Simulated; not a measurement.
# V12Tl4Br4, a composed functional: a self-consistent calculation at fixed positions

Program: an electronic-structure code (development build), plane waves with its own PAW datasets. The cell is a slab in vacuum. It was generated, and needn't be a real material.

## Input

Lengths are in Å, energies in eV and positions fractional. Keys for the starting density, mixing and convergence are left out.

```yaml
crystal:
  lattice:
    - [6.286556, 0.0, 0.0]
    - [1.314063, 10.130369, 0.0]
    - [0.0, 0.0, 23.12830388]
  atoms:
    - { symbol: V, position: [0.268981, 0.852349, 0.47149357] }
    - { symbol: V, position: [0.439752, 0.975278, 0.61244321] }
    - { symbol: V, position: [0.922189, 0.295172, 0.41831008] }
    - { symbol: V, position: [0.053846, 0.439052, 0.57036339] }
    - { symbol: Tl, position: [0.513772, 0.756078, 0.37268158] }
    - { symbol: Tl, position: [0.678218, 0.895736, 0.50900058] }
    - { symbol: Tl, position: [0.493853, 0.278659, 0.37122621] }
    - { symbol: Tl, position: [0.687116, 0.374088, 0.52239491] }
    - { symbol: V, position: [0.755136, 0.995523, 0.40943411] }
    - { symbol: V, position: [0.922791, 0.095675, 0.54793829] }
    - { symbol: V, position: [0.39276, 0.509435, 0.43273448] }
    - { symbol: V, position: [0.517703, 0.632762, 0.58407244] }
    - { symbol: V, position: [0.470107, 0.182946, 0.49545229] }
    - { symbol: V, position: [0.572832, 0.302604, 0.63248494] }
    - { symbol: V, position: [0.80885, 0.675504, 0.45400617] }
    - { symbol: V, position: [0.01138, 0.776114, 0.5957205] }
    - { symbol: Br, position: [0.142191, 0.076701, 0.44192176] }
    - { symbol: Br, position: [0.287499, 0.193791, 0.60356214] }
    - { symbol: Br, position: [0.007539, 0.485813, 0.36751506] }
    - { symbol: Br, position: [0.213743, 0.615586, 0.51789015] }
kpoints:
  mp_grid: { grid: [3, 2, 1], shift: [0.0, 0.5, 0.0] }
magnetization:
  spin_polarized: false
scf:
  occupations: { method: fermi_dirac }
  lower_state_search: "off"
hamiltonian:
  pseudopotentials: { kind: paw }
  xc: { exchange: r2scan, correlation: pbesol }
efield:
  axis: 3
  dipole_correction: true
basis:
  ecutwfc: 500
```

## Result

- Free energy: -92101.3949 eV per cell, -4605.0697 eV per atom (its zero depends on the PAW datasets)
- Energy extrapolated to zero smearing: -92100.7105 eV per cell
- Valence electrons: 236
- k-points at the start of the run: 3
- Spin: not polarised

Electrons near each atom are the smooth valence density's integral over a sphere (radii in Å: V 1.40, Tl 1.40, Br 1.40). The spheres may overlap, only waves up to 11 Å⁻¹ are summed, and the values aren't ionic charges.

| Atom | Electrons |
|---|---|
| V 1 | 11.80 |
| V 2 | 11.72 |
| V 3 | 11.84 |
| V 4 | 11.68 |
| Tl 5 | 11.32 |
| Tl 6 | 11.57 |
| Tl 7 | 11.30 |
| Tl 8 | 11.53 |
| V 9 | 11.67 |
| V 10 | 11.59 |
| V 11 | 11.77 |
| V 12 | 11.58 |
| V 13 | 11.77 |
| V 14 | 11.78 |
| V 15 | 11.70 |
| V 16 | 11.51 |
| Br 17 | 6.28 |
| Br 18 | 6.40 |
| Br 19 | 6.15 |
| Br 20 | 6.41 |

Long-wave Fourier components of the smooth valence density, as its integral over the cell times exp(-iG·r), in electrons:

| h k l | d, Å | Re | Im |
|---|---|---|---|
| 0 0 1 | 23.128 | -203 | -2.51 |
| 0 0 2 | 11.564 | 120 | 2.19 |
| 0 1 0 | 10.130 | 0.13 | -7.43 |
| 0 1 1 | 9.279 | 0.04 | 8.57 |
| 0 1 -1 | 9.279 | -3.17 | -0.12 |
| 0 0 3 | 7.709 | -30.1 | 0.55 |
| 0 1 2 | 7.620 | 3.28 | -1.86 |
| 0 1 -2 | 7.620 | 6.08 | 7.41 |
| 1 0 0 | 6.234 | -29.0 | 15.0 |
| 0 1 3 | 6.135 | -7.26 | -7.72 |
| 0 1 -3 | 6.135 | -6.99 | -8.08 |
| 1 0 1 | 6.019 | 26.8 | -12.8 |
| 1 0 -1 | 6.019 | 14.5 | -14.3 |
| 0 0 4 | 5.782 | -30.1 | -2.29 |

This state isn't known to be the ground state.
